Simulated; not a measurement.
# O8Er4P4, r2SCAN: a self-consistent calculation at fixed positions

Program: an electronic-structure code (development build), plane waves with its own PAW datasets. The cell is a known structure type with other elements put in, at an estimated volume. It was generated, and needn't be a real material.

## Input

Lengths are in Å, energies in eV and positions fractional. Keys for the starting density, mixing and convergence are left out.

```yaml
crystal:
  lattice:
    - [6.238284, 0.0, 0.0]
    - [0.0, 6.326169, 0.0]
    - [-3.013074, 0.0, 5.55424]
  atoms:
    - { symbol: O, position: [0.4555, 0.3924, 0.2617] }
    - { symbol: O, position: [0.5445, 0.8924, 0.2383] }
    - { symbol: O, position: [0.5445, 0.6076, 0.7383] }
    - { symbol: O, position: [0.4555, 0.1076, 0.7617] }
    - { symbol: O, position: [0.9921, 0.1645, 0.1672] }
    - { symbol: O, position: [0.0079, 0.6645, 0.3328] }
    - { symbol: O, position: [0.0079, 0.8355, 0.8328] }
    - { symbol: O, position: [0.9921, 0.3355, 0.6672] }
    - { symbol: Er, position: [0.2376, 0.1311, 0.9851] }
    - { symbol: Er, position: [0.7624, 0.6311, 0.5149] }
    - { symbol: Er, position: [0.7624, 0.8689, 0.0149] }
    - { symbol: Er, position: [0.2376, 0.3689, 0.4851] }
    - { symbol: P, position: [0.284, 0.649, 0.052] }
    - { symbol: P, position: [0.716, 0.149, 0.448] }
    - { symbol: P, position: [0.716, 0.351, 0.948] }
    - { symbol: P, position: [0.284, 0.851, 0.552] }
kpoints:
  mp_grid: { grid: [4, 3, 3], shift: [0.5, 0.5, 0.5] }
magnetization:
  spin_polarized: false
scf:
  occupations: { method: fermi_dirac, width: 0.0326 }
  lower_state_search: standard
hamiltonian:
  pseudopotentials: { kind: paw }
  xc: r2scan
basis:
  ecutwfc: 500
```

## Result

- Free energy: -55977.9244 eV per cell, -3498.6203 eV per atom (its zero depends on the PAW datasets)
- Energy extrapolated to zero smearing: -55977.7714 eV per cell
- Valence electrons: 156
- k-points at the start of the run: 12
- Spin: not polarised

Electrons near each atom are the smooth valence density's integral over a sphere (radii in Å: O 0.95, Er 1.40, P 1.39). The spheres may overlap, only waves up to 11 Å⁻¹ are summed, and the values aren't ionic charges.

| Atom | Electrons |
|---|---|
| O 1 | 5.68 |
| O 2 | 5.68 |
| O 3 | 5.68 |
| O 4 | 5.68 |
| O 5 | 5.71 |
| O 6 | 5.71 |
| O 7 | 5.71 |
| O 8 | 5.71 |
| Er 9 | 20.11 |
| Er 10 | 20.11 |
| Er 11 | 20.11 |
| Er 12 | 20.11 |
| P 13 | 4.39 |
| P 14 | 4.39 |
| P 15 | 4.39 |
| P 16 | 4.39 |

Long-wave Fourier components of the smooth valence density, as its integral over the cell times exp(-iG·r), in electrons:

| h k l | d, Å | Re | Im |
|---|---|---|---|
| 1 0 0 | 5.483 | 3.79 | 0.00 |
| 0 1 1 | 4.174 | 46.6 | 0.00 |
| 0 1 -1 | 4.174 | 46.6 | 0.00 |
| 1 1 0 | 4.144 | -44.0 | 0.00 |
| 1 -1 0 | 4.144 | 44.0 | 0.00 |
| 1 1 -1 | 4.105 | -2.18 | 0.00 |
| 1 -1 -1 | 4.105 | -2.18 | 0.00 |
| 0 2 0 | 3.163 | -11.6 | 0.00 |
| 1 0 -2 | 3.158 | 2.81 | 0.00 |
| 1 1 1 | 2.863 | 16.1 | 0.00 |
| 1 -1 1 | 2.863 | 16.1 | 0.00 |
| 1 1 -2 | 2.825 | -20.2 | 0.00 |
| 1 -1 -2 | 2.825 | 20.2 | 0.00 |
| 2 1 -1 | 2.797 | -23.0 | 0.00 |

This state isn't known to be the ground state.
